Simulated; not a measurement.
# Re2In2Si2, PBE: a self-consistent calculation at fixed positions

Program: an electronic-structure code (development build), plane waves with its own PAW datasets. The cell is a known structure type with other elements put in, then strained and with its atoms displaced. It was generated, and needn't be a real material.

## Input

Lengths are in Å, energies in eV and positions fractional. Keys for the starting density, mixing and convergence are left out.

```yaml
crystal:
  lattice:
    - [3.449498, 0.028283, -0.03562]
    - [0.028283, 3.312648, 0.096986]
    - [-0.089814, 0.244545, 8.590921]
  atoms:
    - { symbol: Re, position: [0.711706, 0.752638, 0.701244] }
    - { symbol: Re, position: [0.219714, 0.20063, 0.2633] }
    - { symbol: In, position: [0.222784, 0.22042, 0.920782] }
    - { symbol: In, position: [0.757105, 0.705831, 0.111726] }
    - { symbol: Si, position: [0.831016, 0.735235, 0.428688] }
    - { symbol: Si, position: [0.215064, 0.189874, 0.598047] }
kpoints:
  mp_grid: { grid: [5, 5, 2], shift: [0.5, 0.5, 0.0] }
magnetization:
  spin_polarized: false
scf:
  occupations: { method: fermi_dirac }
  lower_state_search: "off"
hamiltonian:
  pseudopotentials: { kind: paw }
  xc: pbe
basis:
  ecutwfc: 420
```

## Result

- Free energy: -34201.5246 eV per cell, -5700.2541 eV per atom (its zero depends on the PAW datasets)
- Energy extrapolated to zero smearing: -34201.5109 eV per cell
- Valence electrons: 64
- k-points at the start of the run: 26
- Spin: not polarised

Electrons near each atom are the smooth valence density's integral over a sphere (radii in Å: Re 1.40, In 1.40, Si 1.40). The spheres may overlap, only waves up to 11 Å⁻¹ are summed, and the values aren't ionic charges.

| Atom | Electrons |
|---|---|
| Re 1 | 13.81 |
| Re 2 | 13.72 |
| In 3 | 11.65 |
| In 4 | 11.91 |
| Si 5 | 3.68 |
| Si 6 | 3.83 |

Long-wave Fourier components of the smooth valence density, as its integral over the cell times exp(-iG·r), in electrons:

| h k l | d, Å | Re | Im |
|---|---|---|---|
| 0 0 1 | 8.579 | 8.46 | -2.15 |
| 0 0 2 | 4.289 | -10.9 | -6.34 |
| 1 0 0 | 3.449 | 2.46 | -0.12 |
| 0 1 0 | 3.308 | 2.68 | 0.36 |
| 1 0 -1 | 3.224 | 7.98 | 0.75 |
| 1 0 1 | 3.176 | -5.51 | -6.07 |
| 0 1 1 | 3.148 | -7.73 | -3.21 |
| 0 1 -1 | 3.028 | 5.59 | -2.95 |
| 0 0 3 | 2.860 | 5.06 | 3.89 |
| 1 0 -2 | 2.716 | -15.6 | -3.16 |
| 0 1 2 | 2.696 | 14.4 | 1.43 |
| 1 0 2 | 2.660 | 17.2 | 0.95 |
| 0 1 -2 | 2.549 | -17.2 | -4.12 |
| 1 1 0 | 2.409 | -23.8 | -7.95 |

This state isn't known to be the ground state.
